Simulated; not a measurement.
# HGeSrGa, PBE with spin-orbit coupling: a self-consistent calculation at fixed positions

Program: an electronic-structure code (development build), plane waves with its own PAW datasets. The cell matches entry 4124021 of the Crystallography Open Database, at 0.986 times its volume per atom.

## Input

Lengths are in Å, energies in eV and positions fractional. Keys for the starting density, mixing and convergence are left out.

```yaml
crystal:
  lattice:
    - [4.23024155, 0.0, 0.0]
    - [-2.11512078, 3.66349548, 0.0]
    - [0.0, 0.0, 4.99712337]
  atoms:
    - { symbol: H, position: [0.6667, 0.3333, 0.9067] }
    - { symbol: Ge, position: [0.3333, 0.6667, 0.4352] }
    - { symbol: Sr, position: [0.0, 0.0, 0.0] }
    - { symbol: Ga, position: [0.6667, 0.3333, 0.5567] }
kpoints:
  mp_grid: { grid: [5, 5, 4], shift: [0.0, 0.0, 0.5] }
magnetization:
  noncollinear: true
  spin_orbit: true
scf:
  occupations: { method: methfessel_paxton, width: 0.0475 }
hamiltonian:
  pseudopotentials: { kind: paw_fr }
  xc: pbe
basis:
  ecutwfc: 420
```

## Result

- Free energy: -11640.7722 eV per cell, -2910.1930 eV per atom (its zero depends on the PAW datasets)
- Energy extrapolated to zero smearing: -11640.7722 eV per cell
- Valence electrons: 38
- k-points at the start of the run: 30
- Spin: spinor wavefunctions, with every site's spin moment under 0.01 μB

Electrons near each atom are the smooth valence density's integral over a sphere (radii in Å: H 0.66, Ge 1.40, Sr 1.40, Ga 1.40). The spheres may overlap, only waves up to 11 Å⁻¹ are summed, and the values aren't ionic charges.

| Atom | Electrons |
|---|---|
| H 1 | 0.69 |
| Ge 2 | 13.06 |
| Sr 3 | 8.02 |
| Ga 4 | 12.22 |

Long-wave Fourier components of the smooth valence density, as its integral over the cell times exp(-iG·r), in electrons:

| h k l | d, Å | Re | Im |
|---|---|---|---|
| 0 0 1 | 4.997 | -13.6 | -0.41 |
| 1 -1 0 | 3.663 | -5.19 | 0.00 |
| 0 1 0 | 3.663 | -5.18 | 0.00 |
| 1 0 0 | 3.663 | -5.18 | 0.00 |
| 1 -1 1 | 2.955 | 19.2 | -0.69 |
| 1 -1 -1 | 2.955 | 6.47 | -1.00 |
| 0 1 1 | 2.955 | 19.2 | -0.69 |
| 0 1 -1 | 2.955 | 6.46 | -1.00 |
| 1 0 1 | 2.955 | 6.46 | 1.00 |
| 1 0 -1 | 2.955 | 19.2 | 0.69 |
| 0 0 2 | 2.499 | 15.9 | 1.48 |
| 1 -2 0 | 2.115 | 17.9 | 0.00 |
| 2 -1 0 | 2.115 | 17.9 | 0.00 |
| 1 1 0 | 2.115 | 17.9 | 0.00 |

This state isn't known to be the ground state.
